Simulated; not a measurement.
# BiRb2TiF6, r2SCAN with spin-orbit coupling: a self-consistent calculation at fixed positions

Program: an electronic-structure code (development build), plane waves with its own PAW datasets. The cell is a known structure type with other elements put in, at an estimated volume. It was generated, and needn't be a real material.

## Input

Lengths are in Å, energies in eV and positions fractional. Keys for the starting density, mixing and convergence are left out.

```yaml
crystal:
  lattice:
    - [0.0, 4.456729, 4.456729]
    - [4.456729, 0.0, 4.456729]
    - [4.456729, 4.456729, 0.0]
  atoms:
    - { symbol: Bi, position: [0.0, 0.0, 0.0] }
    - { symbol: Rb, position: [0.25, 0.25, 0.25] }
    - { symbol: Rb, position: [0.75, 0.75, 0.75] }
    - { symbol: Ti, position: [0.5, 0.5, 0.5] }
    - { symbol: F, position: [0.76, 0.24, 0.24] }
    - { symbol: F, position: [0.24, 0.76, 0.24] }
    - { symbol: F, position: [0.24, 0.76, 0.76] }
    - { symbol: F, position: [0.76, 0.24, 0.76] }
    - { symbol: F, position: [0.24, 0.24, 0.76] }
    - { symbol: F, position: [0.76, 0.76, 0.24] }
kpoints:
  mp_grid: { grid: [4, 4, 4], shift: [0.0, 0.0, 0.0] }
magnetization:
  noncollinear: true
  spin_orbit: true
scf:
  occupations: { method: methfessel_paxton, width: 0.1827 }
hamiltonian:
  pseudopotentials: { kind: paw_fr }
  xc: r2scan
basis:
  ecutwfc: 500
```

## Result

- Free energy: -26291.7687 eV per cell, -2629.1769 eV per atom (its zero depends on the PAW datasets)
- Energy extrapolated to zero smearing: -26291.7475 eV per cell
- Valence electrons: 87
- k-points at the start of the run: 8
- Spin: spinor wavefunctions, with every site's spin moment under 0.01 μB

Electrons near each atom are the smooth valence density's integral over a sphere (radii in Å: Bi 1.40, Rb 1.40, Ti 1.40, F 0.96). The spheres may overlap, only waves up to 11 Å⁻¹ are summed, and the values aren't ionic charges.

| Atom | Electrons |
|---|---|
| Bi 1 | 13.09 |
| Rb 2 | 7.46 |
| Rb 3 | 7.46 |
| Ti 4 | 10.62 |
| F 5 | 6.75 |
| F 6 | 6.75 |
| F 7 | 6.75 |
| F 8 | 6.75 |
| F 9 | 6.75 |
| F 10 | 6.75 |

Long-wave Fourier components of the smooth valence density, as its integral over the cell times exp(-iG·r), in electrons:

| h k l | d, Å | Re | Im |
|---|---|---|---|
| 0 0 1 | 5.146 | 4.23 | 0.00 |
| 0 1 0 | 5.146 | 4.23 | 0.00 |
| 1 0 0 | 5.146 | 4.23 | 0.00 |
| 1 1 1 | 5.146 | 4.23 | 0.00 |
| 0 1 1 | 4.457 | 20.7 | 0.00 |
| 1 0 1 | 4.457 | 20.7 | 0.00 |
| 1 1 0 | 4.457 | 20.7 | 0.00 |
| 1 2 1 | 3.151 | 13.6 | 0.00 |
| 2 1 1 | 3.151 | 13.6 | 0.00 |
| 0 1 -1 | 3.151 | 13.6 | 0.00 |
| 1 0 -1 | 3.151 | 13.6 | 0.00 |
| 1 1 2 | 3.151 | 13.6 | 0.00 |
| 1 -1 0 | 3.151 | 13.6 | 0.00 |
| 0 1 2 | 2.688 | -0.39 | 0.00 |

A later search on this cell and these settings reached a lower state, so the state above isn't the ground state.
